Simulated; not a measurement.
# Sr2Ag2Cl2, Hartree-Fock: a self-consistent calculation at fixed positions

Program: an electronic-structure code (development build), plane waves with its own PAW datasets. The cell is a known structure type with other elements put in, at an estimated volume. It was generated, and needn't be a real material.

## Input

Lengths are in Å, energies in eV and positions fractional. Keys for the starting density, mixing and convergence are left out.

```yaml
crystal:
  lattice:
    - [4.630065, 0.0, 0.0]
    - [-2.315032, 4.009754, 0.0]
    - [0.0, 0.0, 8.476013]
  atoms:
    - { symbol: Sr, position: [0.0, 0.0, 0.0] }
    - { symbol: Sr, position: [0.0, 0.0, 0.5] }
    - { symbol: Ag, position: [0.3333, 0.6667, 0.75] }
    - { symbol: Ag, position: [0.6666, 0.3333, 0.25] }
    - { symbol: Cl, position: [0.3333, 0.6667, 0.25] }
    - { symbol: Cl, position: [0.6666, 0.3333, 0.75] }
kpoints:
  mp_grid: { grid: [3, 3, 1], shift: [0, 0, 0] }
magnetization:
  spin_polarized: false
scf:
  occupations: { method: fermi_dirac, width: 0.0117 }
hamiltonian:
  pseudopotentials: { kind: paw }
  xc: hf
basis:
  ecutwfc: 420
```

## Result

The hybrid ran on the mesh above. Its free energy and density were then corrected to a 5×5×2 mesh, by adding the change that a PBE run showed between the two meshes.

- Free energy: -24203.2454 eV per cell, -4033.8742 eV per atom (its zero depends on the PAW datasets)
- Valence electrons: 72
- k-points at the start of the run: 4
- Spin: not polarised

Electrons near each atom are the smooth valence density's integral over a sphere (radii in Å: Sr 1.40, Ag 1.40, Cl 1.28). The spheres may overlap, only waves up to 11 Å⁻¹ are summed, and the values aren't ionic charges.

| Atom | Electrons |
|---|---|
| Sr 1 | 7.92 |
| Sr 2 | 7.92 |
| Ag 3 | 18.21 |
| Ag 4 | 18.21 |
| Cl 5 | 6.32 |
| Cl 6 | 6.32 |

Long-wave Fourier components of the smooth valence density, as its integral over the cell times exp(-iG·r), in electrons:

| h k l | d, Å | Re | Im |
|---|---|---|---|
| 0 0 2 | 4.238 | -28.2 | 0.00 |
| 0 1 0 | 4.010 | -7.95 | 0.00 |
| 1 0 0 | 4.010 | -7.96 | -0.01 |
| 1 -1 0 | 4.010 | -7.96 | -0.01 |
| 0 1 1 | 3.625 | -17.2 | 0.00 |
| 0 1 -1 | 3.625 | 17.2 | 0.00 |
| 1 0 1 | 3.625 | 17.2 | 0.01 |
| 1 0 -1 | 3.625 | -17.2 | -0.01 |
| 1 -1 1 | 3.625 | -17.2 | -0.01 |
| 1 -1 -1 | 3.625 | 17.2 | 0.01 |
| 0 1 2 | 2.913 | 24.7 | 0.00 |
| 0 1 -2 | 2.913 | 24.7 | 0.00 |
| 1 0 2 | 2.913 | 24.7 | 0.00 |
| 1 0 -2 | 2.913 | 24.7 | 0.00 |

This state isn't known to be the ground state.
